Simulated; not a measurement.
# Ba2CuBrO2, r2SCAN0: a self-consistent calculation at fixed positions

Program: an electronic-structure code (development build), plane waves with its own PAW datasets. The cell is strained, with displaced atoms. It was generated, and needn't be a real material.

## Input

Lengths are in Å, energies in eV and positions fractional. Keys for the starting density, mixing and convergence are left out.

```yaml
crystal:
  lattice:
    - [4.273094, 1.2e-05, 0.00233]
    - [-2.136536, 3.705093, -3.5e-05]
    - [-2.131207, 1.238016, 9.798354]
  atoms:
    - { symbol: Ba, position: [0.712124, 0.285495, 0.233984] }
    - { symbol: Ba, position: [0.2766, 0.790977, 0.746935] }
    - { symbol: Cu, position: [0.501681, 0.492325, 0.504469] }
    - { symbol: Br, position: [0.990667, 0.002977, 0.001466] }
    - { symbol: O, position: [0.45027, 0.55821, 0.320115] }
    - { symbol: O, position: [0.575988, 0.430315, 0.683903] }
kpoints:
  mp_grid: { grid: [3, 3, 1], shift: [0, 0, 0] }
magnetization:
  spin_polarized: false
scf:
  occupations: { method: gaussian, width: 0.0775 }
hamiltonian:
  pseudopotentials: { kind: paw }
  xc: r2scan0
basis:
  ecutwfc: 500
```

## Result

The hybrid ran on the mesh above. Its free energy and density were then corrected to a 5×5×2 mesh, by adding the change that an r2SCAN run showed between the two meshes.

- Free energy: -22495.2370 eV per cell, -3749.2062 eV per atom (its zero depends on the PAW datasets)
- Valence electrons: 58
- k-points at the start of the run: 5
- Spin: not polarised

Electrons near each atom are the smooth valence density's integral over a sphere (radii in Å: Ba 1.40, Cu 1.40, Br 1.40, O 0.95). The spheres may overlap, only waves up to 11 Å⁻¹ are summed, and the values aren't ionic charges.

| Atom | Electrons |
|---|---|
| Ba 1 | 7.41 |
| Ba 2 | 7.40 |
| Cu 3 | 19.34 |
| Br 4 | 6.18 |
| O 5 | 5.72 |
| O 6 | 5.76 |

Long-wave Fourier components of the smooth valence density, as its integral over the cell times exp(-iG·r), in electrons:

| h k l | d, Å | Re | Im |
|---|---|---|---|
| 0 0 1 | 9.799 | -16.2 | 0.55 |
| 0 0 2 | 4.900 | 2.16 | -2.36 |
| 0 1 0 | 3.676 | -21.2 | -1.22 |
| 1 0 0 | 3.673 | -23.2 | 1.12 |
| 1 -1 -1 | 3.672 | -20.2 | 2.15 |
| 0 1 1 | 3.593 | 18.0 | 1.99 |
| 1 -1 0 | 3.590 | 17.9 | -3.89 |
| 1 0 -1 | 3.589 | 17.9 | 0.26 |
| 1 0 1 | 3.308 | 26.8 | 0.30 |
| 0 1 -1 | 3.308 | 26.6 | -1.22 |
| 1 -1 -2 | 3.305 | 27.4 | 1.42 |
| 0 0 3 | 3.266 | -3.35 | 0.63 |
| 0 1 2 | 3.135 | -9.47 | 0.13 |
| 1 -1 1 | 3.134 | -9.81 | 0.49 |

This state isn't known to be the ground state.
